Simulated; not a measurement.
# V2Rh4Sn2, PBE: a self-consistent calculation at fixed positions

Program: an electronic-structure code (development build), plane waves with its own PAW datasets. The cell is strained, with displaced atoms. It was generated, and needn't be a real material.

## Input

Lengths are in Å, energies in eV and positions fractional. Keys for the starting density, mixing and convergence are left out.

```yaml
crystal:
  lattice:
    - [-3.017271, -0.002562, 3.0319]
    - [3.021488, 0.017008, 3.036116]
    - [0.01957, 6.033809, 0.014446]
  atoms:
    - { symbol: V, position: [0.005294, 0.015809, 0.492668] }
    - { symbol: V, position: [0.486548, 0.502983, 0.981625] }
    - { symbol: Rh, position: [0.979635, 0.485587, 0.237143] }
    - { symbol: Rh, position: [0.512146, 0.969212, 0.754985] }
    - { symbol: Rh, position: [0.983037, 0.517086, 0.750547] }
    - { symbol: Rh, position: [0.485624, 0.980452, 0.255088] }
    - { symbol: Sn, position: [0.019623, 0.992194, 0.02306] }
    - { symbol: Sn, position: [0.490924, 0.501765, 0.50071] }
kpoints:
  mp_grid: { grid: [4, 4, 3], shift: [0.0, 0.5, 0.5] }
magnetization:
  spin_polarized: false
scf:
  occupations: { method: fermi_dirac }
  lower_state_search: "off"
hamiltonian:
  pseudopotentials: { kind: paw }
  xc: pbe
basis:
  ecutwfc: 420
```

## Result

- Free energy: -43485.3135 eV per cell, -5435.6642 eV per atom (its zero depends on the PAW datasets)
- Energy extrapolated to zero smearing: -43485.1060 eV per cell
- Valence electrons: 122
- k-points at the start of the run: 24
- Spin: not polarised

Electrons near each atom are the smooth valence density's integral over a sphere (radii in Å: V 1.40, Rh 1.40, Sn 1.40). The spheres may overlap, only waves up to 11 Å⁻¹ are summed, and the values aren't ionic charges.

| Atom | Electrons |
|---|---|
| V 1 | 12.46 |
| V 2 | 12.55 |
| Rh 3 | 16.74 |
| Rh 4 | 16.68 |
| Rh 5 | 16.66 |
| Rh 6 | 16.76 |
| Sn 7 | 12.90 |
| Sn 8 | 12.82 |

Long-wave Fourier components of the smooth valence density, as its integral over the cell times exp(-iG·r), in electrons:

| h k l | d, Å | Re | Im |
|---|---|---|---|
| 0 0 1 | 6.034 | 1.07 | -0.84 |
| 0 1 0 | 4.283 | -0.28 | 4.28 |
| 1 0 0 | 4.277 | -0.12 | -0.13 |
| 0 1 1 | 3.506 | -4.32 | -1.64 |
| 1 0 -1 | 3.491 | 2.73 | 1.93 |
| 1 0 1 | 3.487 | -0.98 | -3.66 |
| 0 1 -1 | 3.480 | 2.12 | 4.39 |
| 1 1 0 | 3.034 | -9.66 | -6.78 |
| 1 -1 0 | 3.019 | -9.63 | 1.12 |
| 0 0 2 | 3.017 | -10.5 | -0.02 |
| 1 1 1 | 2.716 | -4.16 | -0.42 |
| 1 -1 -1 | 2.707 | -0.21 | -1.51 |
| 1 1 -1 | 2.705 | 2.38 | 1.38 |
| 1 -1 1 | 2.693 | -1.88 | -1.37 |

This state isn't known to be the ground state.
